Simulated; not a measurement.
# Pt4Na2, r2SCAN: a self-consistent calculation at fixed positions

Program: an electronic-structure code (development build), plane waves with its own PAW datasets. The cell is a slab in vacuum. It was generated, and needn't be a real material.

## Input

Lengths are in Å, energies in eV and positions fractional. Keys for the starting density, mixing and convergence are left out.

```yaml
crystal:
  lattice:
    - [5.163664, 0.0, 0.0]
    - [2.519806, 4.47172, 0.0]
    - [0.0, 0.0, 12.767028]
  atoms:
    - { symbol: Pt, position: [0.787089, 0.763587, 0.271333] }
    - { symbol: Pt, position: [0.606762, 0.621409, 0.100289] }
    - { symbol: Pt, position: [0.772978, 0.265838, 0.267377] }
    - { symbol: Pt, position: [0.241158, 0.829782, 0.28157] }
    - { symbol: Na, position: [0.29807, 0.269443, 0.144561] }
    - { symbol: Na, position: [0.911108, 0.989474, 0.052312] }
kpoints:
  mp_grid: { grid: [4, 4, 1], shift: [0.0, 0.0, 0.0] }
magnetization:
  spin_polarized: false
scf:
  occupations: { method: fermi_dirac }
  lower_state_search: "off"
hamiltonian:
  pseudopotentials: { kind: paw }
  xc: r2scan
basis:
  ecutwfc: 500
```

## Result

- Free energy: -53121.5362 eV per cell, -8853.5894 eV per atom (its zero depends on the PAW datasets)
- Energy extrapolated to zero smearing: -53121.4407 eV per cell
- Valence electrons: 90
- k-points at the start of the run: 10
- Spin: not polarised

Electrons near each atom are the smooth valence density's integral over a sphere (radii in Å: Pt 1.40, Na 1.40). The spheres may overlap, only waves up to 11 Å⁻¹ are summed, and the values aren't ionic charges.

| Atom | Electrons |
|---|---|
| Pt 1 | 17.07 |
| Pt 2 | 16.94 |
| Pt 3 | 17.15 |
| Pt 4 | 17.06 |
| Na 5 | 8.38 |
| Na 6 | 8.27 |

Long-wave Fourier components of the smooth valence density, as its integral over the cell times exp(-iG·r), in electrons:

| h k l | d, Å | Re | Im |
|---|---|---|---|
| 0 0 1 | 12.767 | 20.0 | -71.9 |
| 0 0 2 | 6.383 | -36.3 | -14.5 |
| 1 0 0 | 4.499 | -0.91 | 19.3 |
| 0 1 0 | 4.472 | 2.90 | 15.2 |
| 1 1 0 | 4.445 | 14.2 | -11.6 |
| 0 0 3 | 4.256 | 10.2 | 14.6 |
| 1 0 1 | 4.243 | 9.11 | 5.98 |
| 1 0 -1 | 4.243 | -19.0 | 5.63 |
| 0 1 1 | 4.220 | 8.75 | -1.20 |
| 0 1 -1 | 4.220 | -14.7 | 3.12 |
| 1 1 1 | 4.198 | -8.08 | -14.3 |
| 1 1 -1 | 4.198 | 9.91 | 6.03 |
| 1 0 2 | 3.677 | -0.81 | 3.94 |
| 1 0 -2 | 3.677 | -5.32 | -14.6 |

This state isn't known to be the ground state.
